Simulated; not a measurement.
# Mg3Au3Dy3, RPBE: a self-consistent calculation at fixed positions

Program: an electronic-structure code (development build), plane waves with its own PAW datasets. The cell is a known structure type with other elements put in, at an estimated volume. It was generated, and needn't be a real material.

## Input

Lengths are in Å, energies in eV and positions fractional. Keys for the starting density, mixing and convergence are left out.

```yaml
crystal:
  lattice:
    - [3.75324364, 6.500809, 0.0]
    - [-3.75324364, 6.500809, 0.0]
    - [0.0, 0.0, 4.09626167]
  atoms:
    - { symbol: Mg, position: [0.754, 0.246, 0.5] }
    - { symbol: Mg, position: [0.246, 0.0, 0.5] }
    - { symbol: Mg, position: [0.0, 0.754, 0.5] }
    - { symbol: Au, position: [0.0, 0.0, 0.0] }
    - { symbol: Au, position: [0.3333, 0.3334, 0.5] }
    - { symbol: Au, position: [0.6667, 0.6666, 0.5] }
    - { symbol: Dy, position: [0.4125, 0.5875, 0.0] }
    - { symbol: Dy, position: [0.5875, 0.0, 0.0] }
    - { symbol: Dy, position: [0.0, 0.4125, 0.0] }
kpoints:
  mp_grid: { grid: [3, 3, 5], shift: [0.0, 0.0, 0.0] }
magnetization:
  spin_polarized: false
scf:
  occupations: { method: fermi_dirac }
  lower_state_search: "off"
hamiltonian:
  pseudopotentials: { kind: paw }
  xc: rpbe
basis:
  ecutwfc: 420
```

## Result

- Free energy: -77115.5630 eV per cell, -8568.3959 eV per atom (its zero depends on the PAW datasets)
- Energy extrapolated to zero smearing: -77114.3905 eV per cell
- Valence electrons: 147
- k-points at the start of the run: 12
- Spin: not polarised

Electrons near each atom are the smooth valence density's integral over a sphere (radii in Å: Mg 1.40, Au 1.40, Dy 1.40). The spheres may overlap, only waves up to 11 Å⁻¹ are summed, and the values aren't ionic charges.

| Atom | Electrons |
|---|---|
| Mg 1 | 9.06 |
| Mg 2 | 9.06 |
| Mg 3 | 9.06 |
| Au 4 | 18.00 |
| Au 5 | 17.95 |
| Au 6 | 17.95 |
| Dy 7 | 17.90 |
| Dy 8 | 17.90 |
| Dy 9 | 17.90 |

Long-wave Fourier components of the smooth valence density, as its integral over the cell times exp(-iG·r), in electrons:

| h k l | d, Å | Re | Im |
|---|---|---|---|
| 1 0 0 | 6.501 | -2.97 | 0.00 |
| 1 1 0 | 6.501 | -2.97 | 0.00 |
| 0 1 0 | 6.501 | -2.99 | 0.00 |
| 0 0 1 | 4.096 | 6.87 | 0.00 |
| 2 1 0 | 3.753 | 15.9 | -12.9 |
| 1 2 0 | 3.753 | 15.9 | 12.9 |
| 1 -1 0 | 3.753 | 15.9 | 12.9 |
| 1 0 1 | 3.466 | 8.57 | 0.00 |
| 1 0 -1 | 3.466 | 8.57 | 0.00 |
| 1 1 1 | 3.466 | 8.57 | 0.00 |
| 1 1 -1 | 3.466 | 8.57 | 0.00 |
| 0 1 1 | 3.466 | 8.58 | 0.00 |
| 0 1 -1 | 3.466 | 8.58 | 0.00 |
| 2 0 0 | 3.250 | 18.2 | 0.00 |

This state isn't known to be the ground state.
